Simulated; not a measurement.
# K2NaF6Mo, LDA with spin-orbit coupling: a self-consistent calculation at fixed positions

Program: an electronic-structure code (development build), plane waves with its own PAW datasets. The cell matches entry 1527543 of the Crystallography Open Database, at 1.034 times its volume per atom.

## Input

Lengths are in Å, energies in eV and positions fractional. Keys for the starting density, mixing and convergence are left out.

```yaml
crystal:
  lattice:
    - [0.0, 4.297638, 4.297638]
    - [4.297638, 0.0, 4.297638]
    - [4.297638, 4.297638, 0.0]
  atoms:
    - { symbol: K, position: [0.25, 0.25, 0.25] }
    - { symbol: K, position: [0.75, 0.75, 0.75] }
    - { symbol: Na, position: [0.5, 0.5, 0.5] }
    - { symbol: F, position: [0.76, 0.24, 0.24] }
    - { symbol: F, position: [0.24, 0.76, 0.24] }
    - { symbol: F, position: [0.24, 0.76, 0.76] }
    - { symbol: F, position: [0.76, 0.24, 0.76] }
    - { symbol: F, position: [0.24, 0.24, 0.76] }
    - { symbol: F, position: [0.76, 0.76, 0.24] }
    - { symbol: Mo, position: [0.0, 0.0, 0.0] }
kpoints:
  mp_grid: { grid: [4, 4, 4], shift: [0.0, 0.0, 0.0] }
magnetization:
  noncollinear: true
  spin_orbit: true
scf:
  occupations: { method: fermi_dirac, width: 0.071 }
hamiltonian:
  pseudopotentials: { kind: paw_fr }
  xc: lda
basis:
  ecutwfc: 420
```

## Result

- Free energy: -14073.8445 eV per cell, -1407.3845 eV per atom (its zero depends on the PAW datasets)
- Energy extrapolated to zero smearing: -14073.7216 eV per cell
- Valence electrons: 83
- k-points at the start of the run: 8
- Spin: spinor wavefunctions, with every site's spin moment under 0.01 μB

Electrons near each atom are the smooth valence density's integral over a sphere (radii in Å: K 1.40, Na 1.40, F 0.96, Mo 1.40). The spheres may overlap, only waves up to 11 Å⁻¹ are summed, and the values aren't ionic charges.

| Atom | Electrons |
|---|---|
| K 1 | 7.78 |
| K 2 | 7.78 |
| Na 3 | 8.55 |
| F 4 | 6.68 |
| F 5 | 6.68 |
| F 6 | 6.68 |
| F 7 | 6.68 |
| F 8 | 6.68 |
| F 9 | 6.68 |
| Mo 10 | 12.80 |

Long-wave Fourier components of the smooth valence density, as its integral over the cell times exp(-iG·r), in electrons:

| h k l | d, Å | Re | Im |
|---|---|---|---|
| 0 0 1 | 4.963 | 5.44 | 0.00 |
| 0 1 0 | 4.963 | 5.44 | 0.00 |
| 1 0 0 | 4.963 | 5.44 | 0.00 |
| 1 1 1 | 4.963 | 5.44 | 0.00 |
| 0 1 1 | 4.298 | 17.3 | 0.00 |
| 1 0 1 | 4.298 | 17.3 | 0.00 |
| 1 1 0 | 4.298 | 17.3 | 0.00 |
| 0 1 -1 | 3.039 | 13.7 | 0.00 |
| 1 0 -1 | 3.039 | 13.7 | 0.00 |
| 1 1 2 | 3.039 | 13.7 | 0.00 |
| 1 2 1 | 3.039 | 13.7 | 0.00 |
| 1 -1 0 | 3.039 | 13.7 | 0.00 |
| 2 1 1 | 3.039 | 13.7 | 0.00 |
| 0 1 2 | 2.592 | -0.34 | 0.00 |

A later search on this cell and these settings reached a lower state, so the state above isn't the ground state.
